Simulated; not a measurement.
# Ta4I8O4, PBE: a self-consistent calculation at fixed positions

Program: an electronic-structure code (development build), plane waves with its own PAW datasets. The cell is strained, with displaced atoms. It was generated, and needn't be a real material.

## Input

Lengths are in Å, energies in eV and positions fractional. Keys for the starting density, mixing and convergence are left out.

```yaml
crystal:
  lattice:
    - [-0.068777, 7.483951, -0.028259]
    - [7.593776, -1.939114, -0.442788]
    - [2.344694, 3.750729, -7.236727]
  atoms:
    - { symbol: Ta, position: [0.142682, 0.998586, 0.705727] }
    - { symbol: Ta, position: [0.643827, 0.999315, 0.711323] }
    - { symbol: Ta, position: [0.3565, 0.996447, 0.288672] }
    - { symbol: Ta, position: [0.850299, 0.993368, 0.3004] }
    - { symbol: I, position: [0.093218, 0.250001, 0.937389] }
    - { symbol: I, position: [0.592256, 0.25911, 0.93433] }
    - { symbol: I, position: [0.395975, 0.744594, 0.068866] }
    - { symbol: I, position: [0.900946, 0.743701, 0.072281] }
    - { symbol: I, position: [0.382012, 0.307335, 0.408568] }
    - { symbol: I, position: [0.87578, 0.314091, 0.414734] }
    - { symbol: I, position: [0.130928, 0.692001, 0.588394] }
    - { symbol: I, position: [0.631974, 0.69443, 0.58319] }
    - { symbol: O, position: [0.394937, 0.995548, 0.704992] }
    - { symbol: O, position: [0.90037, 0.005333, 0.703811] }
    - { symbol: O, position: [0.103352, 0.003856, 0.298254] }
    - { symbol: O, position: [0.608934, 0.01339, 0.292139] }
kpoints:
  mp_grid: { grid: [3, 3, 3], shift: [0.5, 0.5, 0.0] }
magnetization:
  spin_polarized: false
scf:
  occupations: { method: fermi_dirac }
  lower_state_search: "off"
hamiltonian:
  pseudopotentials: { kind: paw }
  xc: pbe
basis:
  ecutwfc: 420
```

## Result

- Free energy: -102110.1500 eV per cell, -6381.8844 eV per atom (its zero depends on the PAW datasets)
- Energy extrapolated to zero smearing: -102110.1462 eV per cell
- Valence electrons: 212
- k-points at the start of the run: 14
- Spin: not polarised

Electrons near each atom are the smooth valence density's integral over a sphere (radii in Å: Ta 1.40, I 1.40, O 0.95). The spheres may overlap, only waves up to 11 Å⁻¹ are summed, and the values aren't ionic charges.

| Atom | Electrons |
|---|---|
| Ta 1 | 11.83 |
| Ta 2 | 11.75 |
| Ta 3 | 11.80 |
| Ta 4 | 11.84 |
| I 5 | 15.18 |
| I 6 | 15.17 |
| I 7 | 15.19 |
| I 8 | 15.17 |
| I 9 | 15.23 |
| I 10 | 15.21 |
| I 11 | 15.24 |
| I 12 | 15.28 |
| O 13 | 5.84 |
| O 14 | 5.88 |
| O 15 | 5.86 |
| O 16 | 5.85 |

Long-wave Fourier components of the smooth valence density, as the integral over the cell of the density times exp(-iG·r), in electrons:

| h k l | d, Å | Re | Im |
|---|---|---|---|
| 0 0 1 | 7.069 | -14.8 | -1.43 |
| 0 1 0 | 7.054 | 43.7 | 0.42 |
| 1 0 1 | 6.698 | -0.10 | -0.88 |
| 0 1 1 | 6.284 | -5.89 | -0.25 |
| 1 0 0 | 6.163 | -0.12 | 0.33 |
| 1 -1 0 | 5.952 | -0.53 | -1.60 |
| 1 -1 1 | 5.066 | -0.87 | -0.25 |
| 1 1 1 | 4.673 | 1.27 | 0.91 |
| 0 1 -1 | 4.268 | 2.67 | -1.50 |
| 1 -1 -1 | 4.170 | 0.87 | -0.01 |
| 1 0 2 | 4.143 | -0.78 | -0.69 |
| 1 1 0 | 3.934 | 0.74 | 0.25 |
| 1 1 2 | 3.864 | -0.10 | -1.48 |
| 1 -2 0 | 3.771 | 1.70 | 1.58 |

This state isn't known to be the ground state.
